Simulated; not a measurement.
# Ru2Pr2Ge2, a composed functional: a self-consistent calculation at fixed positions

Program: an electronic-structure code (development build), plane waves with its own PAW datasets. The cell is a known structure type with other elements put in, at an estimated volume. It was generated, and needn't be a real material.

## Input

Lengths are in Å, energies in eV and positions fractional. Keys for the starting density, mixing and convergence are left out.

```yaml
crystal:
  lattice:
    - [4.1990019, 0.0, 0.0]
    - [0.0, 4.1990019, 0.0]
    - [0.0, 0.0, 6.89728825]
  atoms:
    - { symbol: Ru, position: [0.75, 0.25, 0.0] }
    - { symbol: Ru, position: [0.25, 0.75, 0.0] }
    - { symbol: Pr, position: [0.25, 0.25, 0.676] }
    - { symbol: Pr, position: [0.75, 0.75, 0.324] }
    - { symbol: Ge, position: [0.25, 0.25, 0.173] }
    - { symbol: Ge, position: [0.75, 0.75, 0.827] }
kpoints:
  mp_grid: { grid: [4, 4, 3], shift: [0.5, 0.5, 0.5] }
magnetization:
  spin_polarized: false
scf:
  occupations: { method: gaussian, width: 0.0114 }
  lower_state_search: "off"
hamiltonian:
  pseudopotentials: { kind: paw }
  xc: { exchange: { rpbe: 0.27, slater: 0.73 }, correlation: lda }
basis:
  ecutwfc: 420
```

## Result

- Free energy: -33754.8980 eV per cell, -5625.8163 eV per atom (its zero depends on the PAW datasets)
- Energy extrapolated to zero smearing: -33754.8962 eV per cell
- Valence electrons: 86
- k-points at the start of the run: 6
- Spin: not polarised

Electrons near each atom are the smooth valence density's integral over a sphere (radii in Å: Ru 1.40, Pr 1.40, Ge 1.40). The spheres may overlap, only waves up to 11 Å⁻¹ are summed, and the values aren't ionic charges.

| Atom | Electrons |
|---|---|
| Ru 1 | 15.54 |
| Ru 2 | 15.54 |
| Pr 3 | 10.50 |
| Pr 4 | 10.50 |
| Ge 5 | 13.55 |
| Ge 6 | 13.55 |

Long-wave Fourier components of the smooth valence density, as its integral over the cell times exp(-iG·r), in electrons:

| h k l | d, Å | Re | Im |
|---|---|---|---|
| 0 0 1 | 6.897 | 31.3 | 0.00 |
| 0 1 1 | 3.587 | -6.33 | 0.00 |
| 0 1 -1 | 3.587 | 6.33 | 0.00 |
| 1 0 1 | 3.587 | -6.33 | 0.00 |
| 1 0 -1 | 3.587 | 6.33 | 0.00 |
| 0 0 2 | 3.449 | 1.57 | 0.00 |
| 1 1 0 | 2.969 | -11.1 | 0.00 |
| 1 -1 0 | 2.969 | 11.1 | 0.00 |
| 1 1 1 | 2.727 | 13.5 | 0.00 |
| 1 1 -1 | 2.727 | 13.5 | 0.00 |
| 1 -1 1 | 2.727 | -13.5 | 0.00 |
| 1 -1 -1 | 2.727 | -13.5 | 0.00 |
| 0 1 2 | 2.665 | -22.2 | 0.00 |
| 0 1 -2 | 2.665 | 22.2 | 0.00 |

This state isn't known to be the ground state.
